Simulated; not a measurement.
# Au4In2, a composed functional: a self-consistent calculation at fixed positions

Program: an electronic-structure code (development build), plane waves with its own PAW datasets. The cell is a known structure type with other elements put in, then strained and with its atoms displaced. It was generated, and needn't be a real material.

## Input

Lengths are in Å, energies in eV and positions fractional. Keys for the starting density, mixing and convergence are left out.

```yaml
crystal:
  lattice:
    - [2.271891, 4.084965, 0.082437]
    - [-2.290686, 4.095817, 0.086992]
    - [-0.005551, 0.119198, 5.865741]
  atoms:
    - { symbol: Au, position: [0.322042, 0.322999, 0.248506] }
    - { symbol: Au, position: [0.669645, 0.649206, 0.750504] }
    - { symbol: Au, position: [0.993153, 0.999679, 0.992798] }
    - { symbol: Au, position: [0.001392, 0.002313, 0.498392] }
    - { symbol: In, position: [0.321625, 0.33549, 0.733665] }
    - { symbol: In, position: [0.651017, 0.686344, 0.25345] }
kpoints:
  mp_grid: { grid: [5, 5, 3], shift: [0.0, 0.0, 0.5] }
magnetization:
  spin_polarized: false
scf:
  occupations: { method: fermi_dirac }
  lower_state_search: "off"
hamiltonian:
  pseudopotentials: { kind: paw }
  xc: { exchange: r2scan, correlation: pbe }
basis:
  ecutwfc: 500
```

## Result

- Free energy: -63870.5001 eV per cell, -10645.0833 eV per atom (its zero depends on the PAW datasets)
- Energy extrapolated to zero smearing: -63870.4670 eV per cell
- Valence electrons: 102
- k-points at the start of the run: 38
- Spin: not polarised

Electrons near each atom are the smooth valence density's integral over a sphere (radii in Å: Au 1.40, In 1.40). The spheres may overlap, only waves up to 11 Å⁻¹ are summed, and the values aren't ionic charges.

| Atom | Electrons |
|---|---|
| Au 1 | 18.01 |
| Au 2 | 18.00 |
| Au 3 | 17.83 |
| Au 4 | 17.85 |
| In 5 | 11.56 |
| In 6 | 11.57 |

Long-wave Fourier components of the smooth valence density, as its integral over the cell times exp(-iG·r), in electrons:

| h k l | d, Å | Re | Im |
|---|---|---|---|
| 0 0 1 | 5.862 | -1.16 | 0.53 |
| 1 1 0 | 4.088 | 3.92 | -1.56 |
| 0 1 0 | 3.992 | 5.48 | -0.90 |
| 1 0 0 | 3.976 | 6.01 | -0.66 |
| 1 1 1 | 3.420 | 8.44 | 3.15 |
| 0 1 1 | 3.333 | -6.78 | -1.76 |
| 1 0 1 | 3.319 | -8.28 | 2.30 |
| 1 1 -1 | 3.290 | -7.33 | -2.31 |
| 0 1 -1 | 3.267 | 7.51 | 3.11 |
| 1 0 -1 | 3.263 | 8.92 | 0.11 |
| 0 0 2 | 2.931 | -14.6 | -0.05 |
| 1 1 2 | 2.430 | 36.3 | 3.20 |
| 0 1 2 | 2.387 | 31.7 | 1.83 |
| 1 0 2 | 2.380 | 31.2 | 2.37 |

This state isn't known to be the ground state.
